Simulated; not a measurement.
# MnNbF6, PBE: a self-consistent calculation at fixed positions

Program: an electronic-structure code (development build), plane waves with its own PAW datasets. The cell is a slab in vacuum. It was generated, and needn't be a real material.

## Input

Lengths are in Å, energies in eV and positions fractional. Keys for the starting density, mixing and convergence are left out.

```yaml
crystal:
  lattice:
    - [5.386224, 0.0, 0.0]
    - [-2.673093, -4.669785, 0.0]
    - [0.0, 0.0, 14.068776]
  atoms:
    - { symbol: Mn, position: [0.724054, 0.321776, 0.211872] }
    - { symbol: Nb, position: [0.045426, 0.960421, 0.03595] }
    - { symbol: F, position: [0.363502, 0.212423, 0.125101] }
    - { symbol: F, position: [0.984072, 0.634189, 0.121798] }
    - { symbol: F, position: [0.77342, 0.023672, 0.127678] }
    - { symbol: F, position: [0.05309, 0.349825, 0.29726] }
    - { symbol: F, position: [0.43974, 0.942641, 0.29484] }
    - { symbol: F, position: [0.667249, 0.59983, 0.299133] }
kpoints:
  mp_grid: { grid: [4, 4, 1], shift: [0.0, 0.0, 0.0] }
magnetization:
  spin_polarized: false
scf:
  occupations: { method: fermi_dirac, width: 0.0144 }
  lower_state_search: "off"
hamiltonian:
  pseudopotentials: { kind: paw }
  xc: pbe
basis:
  ecutwfc: 420
```

## Result

- Free energy: -13292.9930 eV per cell, -1661.6241 eV per atom (its zero depends on the PAW datasets)
- Energy extrapolated to zero smearing: -13292.9846 eV per cell
- Valence electrons: 70
- k-points at the start of the run: 10
- Spin: not polarised

Electrons near each atom are the smooth valence density's integral over a sphere (radii in Å: Mn 1.40, Nb 1.40, F 0.96). The spheres may overlap, only waves up to 11 Å⁻¹ are summed, and the values aren't ionic charges.

| Atom | Electrons |
|---|---|
| Mn 1 | 14.11 |
| Nb 2 | 11.21 |
| F 3 | 6.67 |
| F 4 | 6.68 |
| F 5 | 6.64 |
| F 6 | 6.49 |
| F 7 | 6.48 |
| F 8 | 6.49 |

Long-wave Fourier components of the smooth valence density, as the integral over the cell of the density times exp(-iG·r), in electrons:

| h k l | d, Å | Re | Im |
|---|---|---|---|
| 0 0 1 | 14.069 | 23.8 | -51.8 |
| 0 0 2 | 7.034 | -19.1 | -19.9 |
| 0 0 3 | 4.690 | 0.49 | 1.83 |
| 1 0 0 | 4.675 | 7.05 | 12.7 |
| 0 1 0 | 4.670 | 4.42 | -10.3 |
| 1 -1 0 | 4.657 | -4.44 | -12.4 |
| 1 0 1 | 4.436 | 24.6 | 2.13 |
| 1 0 -1 | 4.436 | -2.39 | 0.59 |
| 0 1 1 | 4.432 | -0.28 | 0.93 |
| 0 1 -1 | 4.432 | 21.7 | -5.48 |
| 1 -1 1 | 4.421 | -1.46 | 0.09 |
| 1 -1 -1 | 4.421 | 12.9 | -20.1 |
| 1 0 2 | 3.893 | 17.1 | -20.2 |
| 1 0 -2 | 3.893 | 6.10 | -5.95 |

This state isn't known to be the ground state. Spin polarisation was switched off, and a magnetic state may lie much lower.
